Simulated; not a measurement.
# F12Ag2Rh2, r2SCAN: a self-consistent calculation at fixed positions

Program: an electronic-structure code (development build), plane waves with its own PAW datasets. The cell is a known structure type with other elements put in, at an estimated volume. It was generated, and needn't be a real material.

## Input

Lengths are in Å, energies in eV and positions fractional. Keys for the starting density, mixing and convergence are left out.

```yaml
crystal:
  lattice:
    - [2.405722, 4.352552, 0.0]
    - [-5.010673, 0.0, 0.0]
    - [-2.260599, -1.273996, 9.607255]
  atoms:
    - { symbol: F, position: [0.3599, 0.9432, 0.1337] }
    - { symbol: F, position: [0.6401, 0.0568, 0.8663] }
    - { symbol: F, position: [0.0299, 0.4812, 0.364] }
    - { symbol: F, position: [0.9701, 0.5188, 0.636] }
    - { symbol: Ag, position: [0.5, 0.5, 0.5] }
    - { symbol: F, position: [0.7533, 0.8751, 0.3644] }
    - { symbol: F, position: [0.2467, 0.1249, 0.6356] }
    - { symbol: Ag, position: [0.0, 0.0, 0.0] }
    - { symbol: F, position: [0.427, 0.178, 0.3679] }
    - { symbol: F, position: [0.573, 0.822, 0.6321] }
    - { symbol: F, position: [0.9785, 0.2632, 0.1323] }
    - { symbol: F, position: [0.0215, 0.7368, 0.8677] }
    - { symbol: F, position: [0.6546, 0.5465, 0.1375] }
    - { symbol: F, position: [0.3454, 0.4535, 0.8625] }
    - { symbol: Rh, position: [0.70029, 0.21634, 0.25005] }
    - { symbol: Rh, position: [0.29971, 0.78366, 0.74995] }
kpoints:
  mp_grid: { grid: [4, 4, 2], shift: [0.5, 0.5, 0.0] }
magnetization:
  spin_polarized: false
scf:
  occupations: { method: gaussian, width: 0.0115 }
  lower_state_search: "off"
hamiltonian:
  pseudopotentials: { kind: paw }
  xc: r2scan
basis:
  ecutwfc: 500
```

## Result

- Free energy: -37745.4946 eV per cell, -2359.0934 eV per atom (its zero depends on the PAW datasets)
- Energy extrapolated to zero smearing: -37745.4941 eV per cell
- Valence electrons: 156
- k-points at the start of the run: 16
- Spin: not polarised

Electrons near each atom are the smooth valence density's integral over a sphere (radii in Å: F 0.96, Ag 1.40, Rh 1.40). The spheres may overlap, only waves up to 11 Å⁻¹ are summed, and the values aren't ionic charges.

| Atom | Electrons |
|---|---|
| F 1 | 6.72 |
| F 2 | 6.72 |
| F 3 | 6.72 |
| F 4 | 6.72 |
| Ag 5 | 17.93 |
| F 6 | 6.73 |
| F 7 | 6.73 |
| Ag 8 | 17.94 |
| F 9 | 6.72 |
| F 10 | 6.72 |
| F 11 | 6.73 |
| F 12 | 6.73 |
| F 13 | 6.73 |
| F 14 | 6.73 |
| Rh 15 | 17.16 |
| Rh 16 | 17.16 |

Long-wave Fourier components of the smooth valence density, as its integral over the cell times exp(-iG·r), in electrons:

| h k l | d, Å | Re | Im |
|---|---|---|---|
| 0 0 2 | 4.804 | -4.82 | 0.00 |
| 0 1 0 | 4.342 | 5.91 | 0.00 |
| 1 0 0 | 4.315 | -9.16 | 0.00 |
| 1 -1 -1 | 4.233 | 3.22 | 0.00 |
| 0 1 1 | 4.183 | -2.96 | 0.00 |
| 1 -1 0 | 4.151 | -2.03 | 0.00 |
| 1 0 -1 | 4.145 | -2.03 | 0.00 |
| 0 1 -1 | 3.763 | 55.8 | 0.00 |
| 1 0 1 | 3.756 | 54.4 | 0.00 |
| 1 -1 -2 | 3.646 | 53.5 | 0.00 |
| 1 -1 1 | 3.493 | -4.47 | 0.00 |
| 0 1 2 | 3.473 | -4.66 | 0.00 |
| 1 0 -2 | 3.443 | 9.18 | 0.00 |
| 0 0 3 | 3.202 | 0.05 | 0.00 |

This state isn't known to be the ground state.
